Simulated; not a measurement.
# Mg3Al3F15, r2SCAN: a self-consistent calculation at fixed positions

Program: an electronic-structure code (development build), plane waves with its own PAW datasets. The cell is a slab in vacuum. It was generated, and needn't be a real material.

## Input

Lengths are in Å, energies in eV and positions fractional. Keys for the starting density, mixing and convergence are left out.

```yaml
crystal:
  lattice:
    - [4.955288, 0.0, 0.0]
    - [0.130638, 5.005468, 0.0]
    - [0.0, 0.0, 25.34605271]
  atoms:
    - { symbol: Mg, position: [0.225567, 0.790678, 0.42359323] }
    - { symbol: Mg, position: [0.483813, 0.520629, 0.54425158] }
    - { symbol: Mg, position: [0.717698, 0.283577, 0.66464206] }
    - { symbol: Al, position: [0.721264, 0.278104, 0.42680916] }
    - { symbol: Al, position: [0.972686, 0.019166, 0.54239039] }
    - { symbol: Al, position: [0.223192, 0.769377, 0.66026532] }
    - { symbol: F, position: [0.964548, 0.511736, 0.42650222] }
    - { symbol: F, position: [0.201994, 0.272793, 0.54499034] }
    - { symbol: F, position: [0.480095, 0.028716, 0.6608234] }
    - { symbol: F, position: [0.472253, 0.042717, 0.42562813] }
    - { symbol: F, position: [0.719117, 0.793927, 0.5438114] }
    - { symbol: F, position: [0.998117, 0.52457, 0.66295178] }
    - { symbol: F, position: [0.584054, 0.413771, 0.36517826] }
    - { symbol: F, position: [0.843841, 0.15159, 0.48113479] }
    - { symbol: F, position: [0.093199, 0.895738, 0.60046352] }
    - { symbol: F, position: [0.920675, 0.061498, 0.38848788] }
    - { symbol: F, position: [0.17907, 0.814688, 0.50861257] }
    - { symbol: F, position: [0.448686, 0.563271, 0.62633403] }
    - { symbol: F, position: [0.252925, 0.743242, 0.33535794] }
    - { symbol: F, position: [0.495441, 0.497145, 0.46110599] }
    - { symbol: F, position: [0.749388, 0.259877, 0.57954109] }
kpoints:
  mp_grid: { grid: [4, 4, 1], shift: [0.0, 0.0, 0.0] }
magnetization:
  spin_polarized: false
scf:
  occupations: { method: fermi_dirac, width: 0.029 }
  lower_state_search: "off"
hamiltonian:
  pseudopotentials: { kind: paw }
  xc: r2scan
efield:
  axis: 3
  dipole_correction: true
  amplitude: 0.125
basis:
  ecutwfc: 500
```

## Result

- Free energy: -19569.2591 eV per cell, -931.8695 eV per atom (its zero depends on the PAW datasets)
- Energy extrapolated to zero smearing: -19569.2361 eV per cell
- Valence electrons: 144
- k-points at the start of the run: 10
- Spin: not polarised

Electrons near each atom are the smooth valence density's integral over a sphere (radii in Å: Mg 1.40, Al 1.40, F 0.96). The spheres may overlap, only waves up to 11 Å⁻¹ are summed, and the values aren't ionic charges.

| Atom | Electrons |
|---|---|
| Mg 1 | 9.67 |
| Mg 2 | 9.82 |
| Mg 3 | 9.76 |
| Al 4 | 6.28 |
| Al 5 | 6.04 |
| Al 6 | 4.34 |
| F 7 | 6.86 |
| F 8 | 6.86 |
| F 9 | 6.83 |
| F 10 | 6.88 |
| F 11 | 6.88 |
| F 12 | 6.85 |
| F 13 | 6.59 |
| F 14 | 6.93 |
| F 15 | 6.90 |
| F 16 | 6.76 |
| F 17 | 6.86 |
| F 18 | 6.84 |
| F 19 | 6.40 |
| F 20 | 6.84 |
| F 21 | 6.82 |

Long-wave Fourier components of the smooth valence density, as its integral over the cell times exp(-iG·r), in electrons:

| h k l | d, Å | Re | Im |
|---|---|---|---|
| 0 0 1 | 25.346 | -114 | 12.4 |
| 0 0 2 | 12.673 | 48.2 | -11.2 |
| 0 0 3 | 8.449 | 8.35 | -2.19 |
| 0 0 4 | 6.337 | -25.6 | 13.2 |
| 0 0 5 | 5.069 | 11.4 | -9.90 |
| 0 1 0 | 5.005 | -7.06 | 0.43 |
| 1 0 0 | 4.954 | -7.42 | -0.83 |
| 0 1 1 | 4.911 | 12.4 | -4.43 |
| 0 1 -1 | 4.911 | -2.99 | 2.43 |
| 1 0 1 | 4.862 | -2.49 | -1.34 |
| 1 0 -1 | 4.862 | 12.9 | 3.73 |
| 0 1 2 | 4.655 | -7.15 | 7.37 |
| 0 1 -2 | 4.655 | 7.63 | -2.79 |
| 1 0 2 | 4.614 | 7.51 | 1.79 |

This state isn't known to be the ground state.
